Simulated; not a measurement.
# Co2As2, PBE: a self-consistent calculation at fixed positions

Program: an electronic-structure code (development build), plane waves with its own PAW datasets. The cell is a known structure type with other elements put in, then strained and with its atoms displaced. It was generated, and needn't be a real material.

## Input

Lengths are in Å, energies in eV and positions fractional. Keys for the starting density, mixing and convergence are left out.

```yaml
crystal:
  lattice:
    - [1.870138, 3.137174, 0.021589]
    - [-1.858278, 3.130327, 0.071674]
    - [-0.069758, 0.074995, 5.086445]
  atoms:
    - { symbol: Co, position: [0.081552, 0.976377, 0.014519] }
    - { symbol: Co, position: [0.030923, 0.040773, 0.466616] }
    - { symbol: As, position: [0.371416, 0.346521, 0.280812] }
    - { symbol: As, position: [0.73276, 0.646204, 0.741357] }
kpoints:
  mp_grid: { grid: [6, 6, 4], shift: [0.0, 0.0, 0.5] }
magnetization:
  spin_polarized: false
scf:
  occupations: { method: cold, width: 0.1993 }
  lower_state_search: "off"
hamiltonian:
  pseudopotentials: { kind: paw }
  xc: pbe
basis:
  ecutwfc: 420
```

## Result

- Free energy: -19964.9612 eV per cell, -4991.2403 eV per atom (its zero depends on the PAW datasets)
- Energy extrapolated to zero smearing: -19964.9635 eV per cell
- Valence electrons: 64
- k-points at the start of the run: 72
- Spin: not polarised

Electrons near each atom are the smooth valence density's integral over a sphere (radii in Å: Co 1.39, As 1.40). The spheres may overlap, only waves up to 11 Å⁻¹ are summed, and the values aren't ionic charges.

| Atom | Electrons |
|---|---|
| Co 1 | 16.82 |
| Co 2 | 17.20 |
| As 3 | 14.38 |
| As 4 | 14.12 |

Long-wave Fourier components of the smooth valence density, as the integral over the cell of the density times exp(-iG·r), in electrons:

| h k l | d, Å | Re | Im |
|---|---|---|---|
| 0 0 1 | 5.083 | -2.88 | -4.34 |
| 1 0 0 | 3.209 | 15.8 | -6.08 |
| 0 1 0 | 3.197 | 13.2 | -1.68 |
| 1 1 0 | 3.133 | 14.1 | -7.23 |
| 0 1 1 | 2.755 | -13.8 | 1.93 |
| 1 0 -1 | 2.724 | 17.1 | -4.71 |
| 1 0 1 | 2.704 | -16.7 | -0.91 |
| 1 1 1 | 2.703 | 15.2 | -8.71 |
| 0 1 -1 | 2.661 | 16.9 | 9.66 |
| 1 1 -1 | 2.632 | -12.3 | 7.49 |
| 0 0 2 | 2.542 | 4.67 | 5.03 |
| 0 1 2 | 2.028 | 30.3 | -0.02 |
| 1 1 2 | 2.003 | 21.0 | -6.85 |
| 1 0 -2 | 2.001 | 19.5 | -9.07 |

This state isn't known to be the ground state. Spin polarisation was switched off, and a magnetic state may lie much lower.
